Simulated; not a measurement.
# Ir4Ca4Sn4, PBE: a self-consistent calculation at fixed positions

Program: an electronic-structure code (development build), plane waves with its own PAW datasets. The cell is a known structure type with other elements put in, then strained and with its atoms displaced. It was generated, and needn't be a real material.

## Input

Lengths are in Å, energies in eV and positions fractional. Keys for the starting density, mixing and convergence are left out.

```yaml
crystal:
  lattice:
    - [7.780942, 0.0382, 0.085195]
    - [0.022648, 4.681812, 0.011162]
    - [0.094733, 0.020934, 8.715518]
  atoms:
    - { symbol: Ir, position: [0.673781, 0.265623, 0.050517] }
    - { symbol: Ir, position: [0.866855, 0.742784, 0.556087] }
    - { symbol: Ir, position: [0.148021, 0.28414, 0.434095] }
    - { symbol: Ir, position: [0.352154, 0.783233, 0.956297] }
    - { symbol: Ca, position: [0.519255, 0.233286, 0.683781] }
    - { symbol: Ca, position: [0.97854, 0.767814, 0.173121] }
    - { symbol: Ca, position: [0.007933, 0.257721, 0.850022] }
    - { symbol: Ca, position: [0.472468, 0.790659, 0.280366] }
    - { symbol: Sn, position: [0.265116, 0.26283, 0.080869] }
    - { symbol: Sn, position: [0.241651, 0.791135, 0.600506] }
    - { symbol: Sn, position: [0.776364, 0.230207, 0.402727] }
    - { symbol: Sn, position: [0.731033, 0.7791, 0.884348] }
kpoints:
  mp_grid: { grid: [3, 4, 2], shift: [0.0, 0.0, 0.5] }
magnetization:
  spin_polarized: false
scf:
  occupations: { method: fermi_dirac, width: 0.0462 }
  lower_state_search: "off"
hamiltonian:
  pseudopotentials: { kind: paw }
  xc: pbe
basis:
  ecutwfc: 420
```

## Result

- Free energy: -79108.2536 eV per cell, -6592.3545 eV per atom (its zero depends on the PAW datasets)
- Energy extrapolated to zero smearing: -79108.2329 eV per cell
- Valence electrons: 164
- k-points at the start of the run: 12
- Spin: not polarised

Electrons near each atom are the smooth valence density's integral over a sphere (radii in Å: Ir 1.40, Ca 1.40, Sn 1.40). The spheres may overlap, only waves up to 11 Å⁻¹ are summed, and the values aren't ionic charges.

| Atom | Electrons |
|---|---|
| Ir 1 | 15.68 |
| Ir 2 | 15.64 |
| Ir 3 | 15.60 |
| Ir 4 | 15.77 |
| Ca 5 | 8.37 |
| Ca 6 | 8.38 |
| Ca 7 | 8.44 |
| Ca 8 | 8.38 |
| Sn 9 | 12.35 |
| Sn 10 | 12.19 |
| Sn 11 | 12.23 |
| Sn 12 | 12.27 |

Long-wave Fourier components of the smooth valence density, as its integral over the cell times exp(-iG·r), in electrons:

| h k l | d, Å | Re | Im |
|---|---|---|---|
| 0 0 1 | 8.714 | 5.05 | -0.37 |
| 1 0 0 | 7.779 | 3.44 | 0.54 |
| 1 0 1 | 5.867 | -25.1 | -1.41 |
| 1 0 -1 | 5.741 | -20.7 | 1.85 |
| 0 1 0 | 4.682 | 6.40 | -0.61 |
| 0 0 2 | 4.357 | 36.4 | -0.14 |
| 0 1 1 | 4.132 | -13.8 | 1.42 |
| 0 1 -1 | 4.116 | 16.7 | -3.45 |
| 1 1 0 | 4.029 | -2.49 | -2.06 |
| 1 -1 0 | 3.994 | -7.06 | 1.50 |
| 2 0 0 | 3.890 | -27.9 | 5.76 |
| 1 0 2 | 3.837 | -4.38 | 0.76 |
| 1 0 -2 | 3.767 | 14.7 | -6.40 |
| 1 1 1 | 3.678 | 4.78 | -7.02 |

This state isn't known to be the ground state.
